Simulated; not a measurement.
# Be2H2Ag2, a composed functional: a self-consistent calculation at fixed positions

Program: an electronic-structure code (development build), plane waves with its own PAW datasets. The cell is a known structure type with other elements put in, at an estimated volume. It was generated, and needn't be a real material.

## Input

Lengths are in Å, energies in eV and positions fractional. Keys for the starting density, mixing and convergence are left out.

```yaml
crystal:
  lattice:
    - [3.124382, 0.0, 0.0]
    - [0.0, 3.124382, 0.0]
    - [0.0, 0.0, 6.406685]
  atoms:
    - { symbol: Be, position: [0.0, 0.5, 0.14] }
    - { symbol: Be, position: [0.5, 0.0, 0.86] }
    - { symbol: H, position: [0.0, 0.0, 0.0] }
    - { symbol: H, position: [0.5, 0.5, 0.0] }
    - { symbol: Ag, position: [0.0, 0.5, 0.67] }
    - { symbol: Ag, position: [0.5, 0.0, 0.33] }
kpoints:
  mp_grid: { grid: [6, 6, 3], shift: [0.0, 0.0, 0.0] }
magnetization:
  spin_polarized: false
scf:
  occupations: { method: fermi_dirac, width: 0.0334 }
  lower_state_search: "off"
hamiltonian:
  pseudopotentials: { kind: paw }
  xc:
    exchange: { pbe: { weight: 1.0, kappa: 0.552, mu: 0.2073 } }
    correlation: pbe
basis:
  ecutwfc: 420
```

## Result

- Free energy: -15362.6231 eV per cell, -2560.4372 eV per atom (its zero depends on the PAW datasets)
- Energy extrapolated to zero smearing: -15362.6204 eV per cell
- Valence electrons: 44
- k-points at the start of the run: 20
- Spin: not polarised

Electrons near each atom are the smooth valence density's integral over a sphere (radii in Å: Be 1.31, H 0.66, Ag 1.40). The spheres may overlap, only waves up to 11 Å⁻¹ are summed, and the values aren't ionic charges.

| Atom | Electrons |
|---|---|
| Be 1 | 1.85 |
| Be 2 | 1.85 |
| H 3 | 0.65 |
| H 4 | 0.65 |
| Ag 5 | 18.08 |
| Ag 6 | 18.08 |

Long-wave Fourier components of the smooth valence density, as its integral over the cell times exp(-iG·r), in electrons:

| h k l | d, Å | Re | Im |
|---|---|---|---|
| 0 0 1 | 6.407 | -12.9 | 0.00 |
| 0 0 2 | 3.203 | -13.1 | 0.00 |
| 0 1 1 | 2.808 | 0.00 | -20.3 |
| 0 1 -1 | 2.808 | 0.00 | 20.3 |
| 1 0 1 | 2.808 | 0.00 | 20.3 |
| 1 0 -1 | 2.808 | 0.00 | -20.3 |
| 0 1 2 | 2.237 | 0.00 | 16.3 |
| 0 1 -2 | 2.237 | 0.00 | -16.3 |
| 1 0 2 | 2.237 | 0.00 | -16.3 |
| 1 0 -2 | 2.237 | 0.00 | 16.3 |
| 1 1 0 | 2.209 | -18.1 | 0.00 |
| 1 -1 0 | 2.209 | -18.1 | 0.00 |
| 0 0 3 | 2.136 | 18.9 | 0.00 |
| 1 1 1 | 2.089 | 9.37 | 0.00 |

This state isn't known to be the ground state.
